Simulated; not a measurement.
# Cd2Hf2Ba2, a composed functional: a self-consistent calculation at fixed positions

Program: an electronic-structure code (development build), plane waves with its own PAW datasets. The cell is a known structure type with other elements put in, then strained and with its atoms displaced. It was generated, and needn't be a real material.

## Input

Lengths are in Å, energies in eV and positions fractional. Keys for the starting density, mixing and convergence are left out.

```yaml
crystal:
  lattice:
    - [4.852643, 0.010638, 0.061659]
    - [-2.417109, 4.205274, -0.01626]
    - [0.12486, 0.034068, 9.564265]
  atoms:
    - { symbol: Cd, position: [0.340266, 0.651566, 0.751676] }
    - { symbol: Cd, position: [0.691218, 0.344609, 0.247205] }
    - { symbol: Hf, position: [0.33378, 0.670617, 0.251378] }
    - { symbol: Hf, position: [0.675983, 0.329596, 0.746958] }
    - { symbol: Ba, position: [0.988089, 0.000919, 0.99026] }
    - { symbol: Ba, position: [0.993347, 0.997739, 0.508991] }
kpoints:
  mp_grid: { grid: [4, 4, 2], shift: [0.0, 0.5, 0.0] }
magnetization:
  spin_polarized: false
scf:
  occupations: { method: fermi_dirac, width: 0.0768 }
  lower_state_search: "off"
hamiltonian:
  pseudopotentials: { kind: paw }
  xc: { exchange: { b88: 0.87, pbe: 0.13 }, correlation: lyp }
basis:
  ecutwfc: 420
```

## Result

- Free energy: -59943.7414 eV per cell, -9990.6236 eV per atom (its zero depends on the PAW datasets)
- Energy extrapolated to zero smearing: -59943.6836 eV per cell
- Valence electrons: 112
- k-points at the start of the run: 16
- Spin: not polarised

Electrons near each atom are the smooth valence density's integral over a sphere (radii in Å: Cd 1.40, Hf 1.40, Ba 1.40). The spheres may overlap, only waves up to 11 Å⁻¹ are summed, and the values aren't ionic charges.

| Atom | Electrons |
|---|---|
| Cd 1 | 19.01 |
| Cd 2 | 18.99 |
| Hf 3 | 23.88 |
| Hf 4 | 23.92 |
| Ba 5 | 7.41 |
| Ba 6 | 7.41 |

Long-wave Fourier components of the smooth valence density, as its integral over the cell times exp(-iG·r), in electrons:

| h k l | d, Å | Re | Im |
|---|---|---|---|
| 0 0 1 | 9.562 | -0.15 | 1.04 |
| 0 0 2 | 4.781 | -64.8 | -0.63 |
| 1 0 0 | 4.211 | -23.1 | 2.71 |
| 0 1 0 | 4.210 | -27.2 | -0.18 |
| 1 -1 0 | 4.196 | -26.7 | 2.95 |
| 1 0 1 | 3.891 | -7.35 | -1.01 |
| 1 -1 1 | 3.869 | 6.20 | 2.98 |
| 0 1 1 | 3.863 | 9.38 | 0.23 |
| 0 1 -1 | 3.844 | -9.32 | -0.25 |
| 1 0 -1 | 3.818 | 7.40 | 1.19 |
| 1 -1 -1 | 3.816 | -6.01 | -2.24 |
| 1 0 2 | 3.201 | 38.8 | -1.13 |
| 0 0 3 | 3.187 | 0.30 | 1.32 |
| 1 -1 2 | 3.183 | 38.7 | -1.24 |

This state isn't known to be the ground state.
